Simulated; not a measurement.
# In, a composed functional: a self-consistent calculation at fixed positions

Program: an electronic-structure code (development build), plane waves with its own PAW datasets. The system is an isolated atom, molecule or cluster in a periodic box.

## Input

Lengths are in Å, energies in eV and positions fractional. Keys for the starting density, mixing and convergence are left out.

```yaml
crystal:
  lattice:
    - [10.122768, 0.0, 0.0]
    - [0.0, 10.122768, 0.0]
    - [0.0, 0.0, 10.122768]
  atoms:
    - { symbol: In, position: [0.5, 0.5, 0.5], spin: 1.0 }
kpoints:
  mp_grid: { grid: [1, 1, 1], shift: [0.0, 0.0, 0.0] }
magnetization:
  spin_polarized: true
scf:
  occupations: { method: fermi_dirac }
hamiltonian:
  pseudopotentials: { kind: paw }
  xc: { exchange: r2scan, correlation: pbe }
basis:
  ecutwfc: 500
```

## Result

- Free energy: -5608.8325 eV per cell, -5608.8325 eV per atom (its zero depends on the PAW datasets)
- Energy extrapolated to zero smearing: -5608.8247 eV per cell
- Valence electrons: 13
- k-points at the start of the run: 1 (the crystal's symmetry wasn't imposed)
- Spin: collinear
- Total spin moment of the cell: about 1.0 μB

Electrons near each atom are the smooth valence density's integral over a sphere (radii in Å: In 1.40). The spheres may overlap, only waves up to 11 Å⁻¹ are summed, and the values aren't ionic charges. The spin moments are the program's own, from other spheres that don't overlap.

| Atom | Electrons | Spin moment, μB |
|---|---|---|
| In 1 | 11.22 | 0.99 |

Long-wave Fourier components of the smooth valence density, as its integral over the cell times exp(-iG·r), in electrons:

| h k l | d, Å | Re | Im |
|---|---|---|---|
| 0 0 1 | 10.123 | -12.2 | 0.00 |
| 0 1 0 | 10.123 | -12.2 | 0.00 |
| 1 0 0 | 10.123 | -12.2 | 0.00 |
| 0 1 1 | 7.158 | 11.4 | 0.00 |
| 0 1 -1 | 7.158 | 11.7 | 0.00 |
| 1 0 1 | 7.158 | 11.7 | 0.00 |
| 1 0 -1 | 7.158 | 11.4 | 0.00 |
| 1 1 0 | 7.158 | 11.7 | 0.00 |
| 1 -1 0 | 7.158 | 11.4 | 0.00 |
| 1 1 1 | 5.844 | -11.0 | 0.00 |
| 1 1 -1 | 5.844 | -11.0 | 0.00 |
| 1 -1 1 | 5.844 | -11.0 | 0.00 |
| 1 -1 -1 | 5.844 | -10.5 | 0.00 |
| 0 0 2 | 5.061 | 10.4 | 0.00 |

This state isn't known to be the ground state.
